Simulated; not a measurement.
# InSiTe3, RPBE: a self-consistent calculation at fixed positions

Program: an electronic-structure code (development build), plane waves with its own PAW datasets. The cell is disordered. It was generated, and needn't be a real material.

## Input

Lengths are in Å, energies in eV and positions fractional. Keys for the starting density, mixing and convergence are left out.

```yaml
crystal:
  lattice:
    - [7.480157, -0.156987, -0.178544]
    - [1.157903, 7.055375, 1.38168]
    - [0.651411, 0.52407, 6.315002]
  atoms:
    - { symbol: In, position: [0.245527, 0.201053, 0.564408] }
    - { symbol: Si, position: [0.197117, 0.912869, 0.178202] }
    - { symbol: Te, position: [0.384519, 0.519729, 0.933286] }
    - { symbol: Te, position: [0.866362, 0.651731, 0.624201] }
    - { symbol: Te, position: [0.699078, 0.004278, 0.019815] }
kpoints:
  mp_grid: { grid: [3, 3, 3], shift: [0.5, 0.0, 0.0] }
magnetization:
  spin_polarized: false
scf:
  occupations: { method: methfessel_paxton, width: 0.0104 }
  lower_state_search: "off"
hamiltonian:
  pseudopotentials: { kind: paw }
  xc: rpbe
basis:
  ecutwfc: 420
```

## Result

- Free energy: -27205.3901 eV per cell, -5441.0780 eV per atom (its zero depends on the PAW datasets)
- Energy extrapolated to zero smearing: -27205.3900 eV per cell
- Valence electrons: 65
- k-points at the start of the run: 14
- Spin: not polarised

Electrons near each atom are the smooth valence density's integral over a sphere (radii in Å: In 1.40, Si 1.40, Te 1.40). The spheres may overlap, only waves up to 11 Å⁻¹ are summed, and the values aren't ionic charges.

| Atom | Electrons |
|---|---|
| In 1 | 11.14 |
| Si 2 | 2.42 |
| Te 3 | 13.82 |
| Te 4 | 13.79 |
| Te 5 | 13.80 |

Long-wave Fourier components of the smooth valence density, as the integral over the cell of the density times exp(-iG·r), in electrons:

| h k l | d, Å | Re | Im |
|---|---|---|---|
| 1 0 0 | 7.410 | -4.37 | 0.50 |
| 0 1 0 | 6.934 | -2.21 | 3.83 |
| 0 0 1 | 6.103 | 7.70 | 15.4 |
| 1 1 0 | 5.388 | -14.0 | 16.7 |
| 0 1 1 | 5.380 | 1.35 | -9.86 |
| 1 0 1 | 4.808 | -18.2 | 7.87 |
| 1 -1 0 | 4.790 | 16.0 | 4.18 |
| 1 1 1 | 4.643 | 21.5 | 10.5 |
| 1 0 -1 | 4.619 | -18.6 | 3.67 |
| 1 -1 -1 | 4.112 | -12.3 | 19.4 |
| 0 1 -1 | 4.057 | 6.84 | 13.8 |
| 2 0 0 | 3.705 | -18.6 | 13.8 |
| 1 1 -1 | 3.623 | 22.3 | 24.8 |
| 1 -1 1 | 3.498 | -1.54 | 34.2 |

This state isn't known to be the ground state.
